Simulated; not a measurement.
# Y2Si2O6, r2SCAN: a self-consistent calculation at fixed positions

Program: an electronic-structure code (development build), plane waves with its own PAW datasets. The cell is a known structure type with other elements put in, at an estimated volume. It was generated, and needn't be a real material.

## Input

Lengths are in Å, energies in eV and positions fractional. Keys for the starting density, mixing and convergence are left out.

```yaml
crystal:
  lattice:
    - [1.840708, 3.188197, 0.0]
    - [-1.840708, 3.188197, 0.0]
    - [0.0, 0.0, 10.524049]
  atoms:
    - { symbol: "Y", position: [0.0, 0.0, 0.0] }
    - { symbol: "Y", position: [0.0, 0.0, 0.5] }
    - { symbol: Si, position: [0.3333, 0.3334, 0.25] }
    - { symbol: Si, position: [0.6666, 0.6667, 0.75] }
    - { symbol: O, position: [0.0, 0.0, 0.25] }
    - { symbol: O, position: [0.0, 0.0, 0.75] }
    - { symbol: O, position: [0.3333, 0.3334, 0.077] }
    - { symbol: O, position: [0.6666, 0.6667, 0.577] }
    - { symbol: O, position: [0.3333, 0.3334, 0.423] }
    - { symbol: O, position: [0.6667, 0.6667, 0.923] }
kpoints:
  mp_grid: { grid: [6, 6, 2], shift: [0.0, 0.0, 0.5] }
magnetization:
  spin_polarized: false
scf:
  occupations: { method: fermi_dirac }
  lower_state_search: "off"
hamiltonian:
  pseudopotentials: { kind: paw }
  xc: r2scan
total_charge: 1
basis:
  ecutwfc: 500
```

## Result

- Free energy: -12431.6109 eV per cell, -1243.1611 eV per atom (its zero depends on the PAW datasets)
- Energy extrapolated to zero smearing: -12431.5803 eV per cell
- Valence electrons: 65
- k-points at the start of the run: 36
- Spin: not polarised

Electrons near each atom are the smooth valence density's integral over a sphere (radii in Å: Y 1.40, Si 1.40, O 0.95). The spheres may overlap, only waves up to 11 Å⁻¹ are summed, and the values aren't ionic charges.

| Atom | Electrons |
|---|---|
| Y 1 | 8.94 |
| Y 2 | 8.94 |
| Si 3 | 3.83 |
| Si 4 | 3.83 |
| O 5 | 5.61 |
| O 6 | 5.61 |
| O 7 | 5.81 |
| O 8 | 5.81 |
| O 9 | 5.81 |
| O 10 | 5.81 |

Long-wave Fourier components of the smooth valence density, as its integral over the cell times exp(-iG·r), in electrons:

| h k l | d, Å | Re | Im |
|---|---|---|---|
| 0 0 2 | 5.262 | 13.2 | 0.00 |
| 0 1 0 | 3.188 | 10.1 | 0.00 |
| 1 0 0 | 3.188 | 10.1 | 0.00 |
| 1 1 0 | 3.188 | 10.1 | 0.00 |
| 0 1 1 | 3.051 | -9.07 | 0.00 |
| 0 1 -1 | 3.051 | 9.07 | 0.00 |
| 1 0 1 | 3.051 | -9.06 | 0.00 |
| 1 0 -1 | 3.051 | 9.07 | 0.00 |
| 1 1 1 | 3.051 | 9.06 | 0.00 |
| 1 1 -1 | 3.051 | -9.07 | 0.00 |
| 0 1 2 | 2.727 | -3.22 | 0.00 |
| 0 1 -2 | 2.727 | -3.22 | 0.00 |
| 1 0 2 | 2.727 | -3.22 | 0.00 |
| 1 0 -2 | 2.727 | -3.22 | 0.00 |

This state isn't known to be the ground state.
